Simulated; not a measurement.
# Ir2Nb2Si2As2Ta2, a composed functional: a self-consistent calculation at fixed positions

Program: an electronic-structure code (development build), plane waves with its own PAW datasets. The cell is a stack of two films. It was generated, and needn't be a real material.

## Input

Lengths are in Å, energies in eV and positions fractional. Keys for the starting density, mixing and convergence are left out.

```yaml
crystal:
  lattice:
    - [3.227521, 0.007475, 0.039354]
    - [0.009773, 4.199139, -0.002633]
    - [0.159784, -0.008176, 12.994036]
  atoms:
    - { symbol: Ir, position: [0.683878, 0.081488, 0.094666] }
    - { symbol: Ir, position: [0.703419, 0.781703, 0.272211] }
    - { symbol: Nb, position: [0.19799, 0.593739, 0.097265] }
    - { symbol: Nb, position: [0.202488, 0.245245, 0.27671] }
    - { symbol: Si, position: [0.375044, 0.96436, 0.466398] }
    - { symbol: Si, position: [0.86652, 0.469503, 0.461092] }
    - { symbol: As, position: [0.885908, 0.96418, 0.805541] }
    - { symbol: As, position: [0.359894, 0.438612, 0.683684] }
    - { symbol: Ta, position: [0.881741, 0.933392, 0.61176] }
    - { symbol: Ta, position: [0.389602, 0.463352, 0.889848] }
kpoints:
  mp_grid: { grid: [6, 4, 2], shift: [0.5, 0.5, 0.0] }
magnetization:
  spin_polarized: false
scf:
  occupations: { method: fermi_dirac, width: 0.0292 }
  lower_state_search: "off"
hamiltonian:
  pseudopotentials: { kind: paw }
  xc: { exchange: { pbe: 0.46, rpbe: 0.54 }, correlation: pbe }
basis:
  ecutwfc: 420
```

## Result

- Free energy: -63867.7208 eV per cell, -6386.7721 eV per atom (its zero depends on the PAW datasets)
- Energy extrapolated to zero smearing: -63867.7111 eV per cell
- Valence electrons: 124
- k-points at the start of the run: 24
- Spin: not polarised

Electrons near each atom are the smooth valence density's integral over a sphere (radii in Å: Ir 1.40, Nb 1.40, Si 1.40, As 1.40, Ta 1.40). The spheres may overlap, only waves up to 11 Å⁻¹ are summed, and the values aren't ionic charges.

| Atom | Electrons |
|---|---|
| Ir 1 | 16.09 |
| Ir 2 | 16.22 |
| Nb 3 | 11.54 |
| Nb 4 | 11.54 |
| Si 5 | 3.65 |
| Si 6 | 3.34 |
| As 7 | 14.21 |
| As 8 | 14.20 |
| Ta 9 | 11.38 |
| Ta 10 | 10.94 |

Long-wave Fourier components of the smooth valence density, as its integral over the cell times exp(-iG·r), in electrons:

| h k l | d, Å | Re | Im |
|---|---|---|---|
| 0 0 1 | 12.991 | 11.4 | -3.61 |
| 0 0 2 | 6.496 | -25.7 | -15.3 |
| 0 0 3 | 4.330 | 2.46 | 1.51 |
| 0 1 0 | 4.199 | 6.56 | 2.12 |
| 0 1 -1 | 3.997 | -4.95 | 1.08 |
| 0 1 1 | 3.994 | 1.76 | -6.81 |
| 0 1 -2 | 3.529 | -1.11 | -0.38 |
| 0 1 2 | 3.524 | -3.77 | -4.94 |
| 0 0 4 | 3.248 | -9.35 | -19.9 |
| 1 0 0 | 3.227 | -1.84 | 5.18 |
| 1 0 1 | 3.150 | 1.25 | 3.93 |
| 1 0 -1 | 3.114 | -9.30 | -2.38 |
| 0 1 -3 | 3.017 | -5.48 | 0.52 |
| 0 1 3 | 3.013 | -16.0 | -5.98 |

This state isn't known to be the ground state.
